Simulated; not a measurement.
# K2FeGeS4, PBE: a self-consistent calculation at fixed positions

Program: an electronic-structure code (development build), plane waves with its own PAW datasets. The cell is a known structure type with other elements put in, at an estimated volume. It was generated, and needn't be a real material.

## Input

Lengths are in Å, energies in eV and positions fractional. Keys for the starting density, mixing and convergence are left out.

```yaml
crystal:
  lattice:
    - [0.0, 5.848173, 0.0]
    - [5.848173, 0.0, 0.0]
    - [2.924086, 2.924086, -5.771295]
  atoms:
    - { symbol: K, position: [0.75, 0.25, 0.5] }
    - { symbol: K, position: [0.25, 0.75, 0.5] }
    - { symbol: Fe, position: [0.0, 0.0, 0.0] }
    - { symbol: Ge, position: [0.5, 0.5, 0.0] }
    - { symbol: S, position: [0.1345, 0.1345, 0.249] }
    - { symbol: S, position: [0.8655, 0.3835, 0.751] }
    - { symbol: S, position: [0.6165, 0.6165, 0.249] }
    - { symbol: S, position: [0.3835, 0.8655, 0.751] }
kpoints:
  mp_grid: { grid: [4, 4, 3], shift: [0.0, 0.0, 0.5] }
magnetization:
  spin_polarized: true
  magnetic_field: 16.65
scf:
  occupations: { method: fermi_dirac }
hamiltonian:
  pseudopotentials: { kind: paw }
  xc: pbe
basis:
  ecutwfc: 420
```

## Result

- Free energy: -15458.9982 eV per cell, -1932.3748 eV per atom (its zero depends on the PAW datasets)
- Energy extrapolated to zero smearing: -15458.9652 eV per cell
- Valence electrons: 72
- k-points at the start of the run: 17
- Spin: collinear
- Total spin moment of the cell: about 4.0 μB

Electrons near each atom are the smooth valence density's integral over a sphere (radii in Å: K 1.40, Fe 1.40, Ge 1.40, S 1.32). The spheres may overlap, only waves up to 11 Å⁻¹ are summed, and the values aren't ionic charges. The spin moments are the program's own, from other spheres that don't overlap.

| Atom | Electrons | Spin moment, μB |
|---|---|---|
| K 1 | 8.24 | 0.01 |
| K 2 | 8.24 | 0.01 |
| Fe 3 | 14.87 | 3.44 |
| Ge 4 | 12.68 | -0.02 |
| S 5 | 5.34 | 0.07 |
| S 6 | 5.34 | 0.07 |
| S 7 | 5.34 | 0.07 |
| S 8 | 5.34 | 0.07 |

Long-wave Fourier components of the smooth valence density, as its integral over the cell times exp(-iG·r), in electrons:

| h k l | d, Å | Re | Im |
|---|---|---|---|
| 0 0 1 | 5.771 | 11.9 | 0.00 |
| 0 1 0 | 5.217 | 1.26 | 0.00 |
| 0 1 1 | 5.217 | 1.26 | 0.00 |
| 1 0 0 | 5.217 | 1.26 | 0.00 |
| 1 0 1 | 5.217 | 1.26 | 0.00 |
| 1 -1 0 | 4.135 | 11.0 | 0.00 |
| 1 1 1 | 4.135 | 11.0 | 0.00 |
| 1 -1 1 | 3.361 | 33.2 | -12.8 |
| 1 -1 -1 | 3.361 | 33.2 | 12.8 |
| 1 1 0 | 3.361 | 33.2 | -12.8 |
| 1 1 2 | 3.361 | 33.2 | 12.8 |
| 0 1 2 | 3.214 | 2.33 | 0.00 |
| 0 1 -1 | 3.214 | 2.33 | 0.00 |
| 1 0 2 | 3.214 | 2.33 | 0.00 |

This state isn't known to be the ground state.
